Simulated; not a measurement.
# Si4Tb2, PBE: a self-consistent calculation at fixed positions

Program: an electronic-structure code (development build), plane waves with its own PAW datasets. The cell matches entry 4344492 of the Crystallography Open Database, at 0.978 times its volume per atom.

## Input

Lengths are in Å, energies in eV and positions fractional. Keys for the starting density, mixing and convergence are left out.

```yaml
crystal:
  lattice:
    - [1.90562053, 3.30063402, 0.0]
    - [-1.90562053, 3.30063402, 4.10899428]
    - [3.81124107, 0.0, 4.10899428]
  atoms:
    - { symbol: Si, position: [0.25, 0.4167, 0.0833] }
    - { symbol: Si, position: [0.75, 0.9167, 0.5833] }
    - { symbol: Si, position: [0.24995, 0.08335, 0.41665] }
    - { symbol: Si, position: [0.74995, 0.58335, 0.91665] }
    - { symbol: Tb, position: [0.0, 0.0, 0.0] }
    - { symbol: Tb, position: [0.5, 0.5, 0.5] }
kpoints:
  mp_grid: { grid: [5, 4, 4], shift: [0.5, 0.5, 0.5] }
magnetization:
  spin_polarized: true
scf:
  occupations: { method: fermi_dirac }
hamiltonian:
  pseudopotentials: { kind: paw }
  xc: pbe
basis:
  ecutwfc: 420
```

## Result

- Free energy: -22433.5391 eV per cell, -3738.9232 eV per atom (its zero depends on the PAW datasets)
- Energy extrapolated to zero smearing: -22433.3623 eV per cell
- Valence electrons: 54
- k-points at the start of the run: 40 (the crystal's symmetry wasn't imposed)
- Spin: collinear
- Total spin moment of the cell: about 0.0 μB

Electrons near each atom are the smooth valence density's integral over a sphere (radii in Å: Si 1.40, Tb 1.40). The spheres may overlap, only waves up to 11 Å⁻¹ are summed, and the values aren't ionic charges. The spin moments are the program's own, from other spheres that don't overlap.

| Atom | Electrons | Spin moment, μB |
|---|---|---|
| Si 1 | 4.01 | 0.00 |
| Si 2 | 4.01 | 0.00 |
| Si 3 | 4.01 | 0.00 |
| Si 4 | 4.01 | 0.00 |
| Tb 5 | 16.92 | -5.82 |
| Tb 6 | 16.92 | 5.82 |

Long-wave Fourier components of the smooth valence density, as its integral over the cell times exp(-iG·r), in electrons:

| h k l | d, Å | Re | Im |
|---|---|---|---|
| 0 1 1 | 4.109 | 20.0 | 0.00 |
| 1 1 0 | 3.301 | 21.9 | 0.00 |
| 0 1 -1 | 3.301 | 21.9 | 0.00 |
| 1 0 1 | 3.301 | 21.9 | 0.00 |
| 1 0 -1 | 2.573 | 21.4 | 0.00 |
| 1 2 1 | 2.573 | 21.4 | 0.00 |
| 0 0 2 | 2.573 | 21.4 | 0.00 |
| 1 1 2 | 2.573 | 21.4 | 0.00 |
| 0 2 0 | 2.573 | 21.4 | 0.00 |
| 1 -1 0 | 2.573 | 21.4 | 0.00 |
| 0 2 2 | 2.054 | 16.0 | 0.00 |
| 1 2 -1 | 1.906 | 14.0 | 0.00 |
| 2 1 1 | 1.906 | 14.0 | 0.00 |
| 1 -1 2 | 1.906 | 14.0 | 0.00 |

This state isn't known to be the ground state. An open f shell has many self-consistent states, and a run often ends in a higher one.
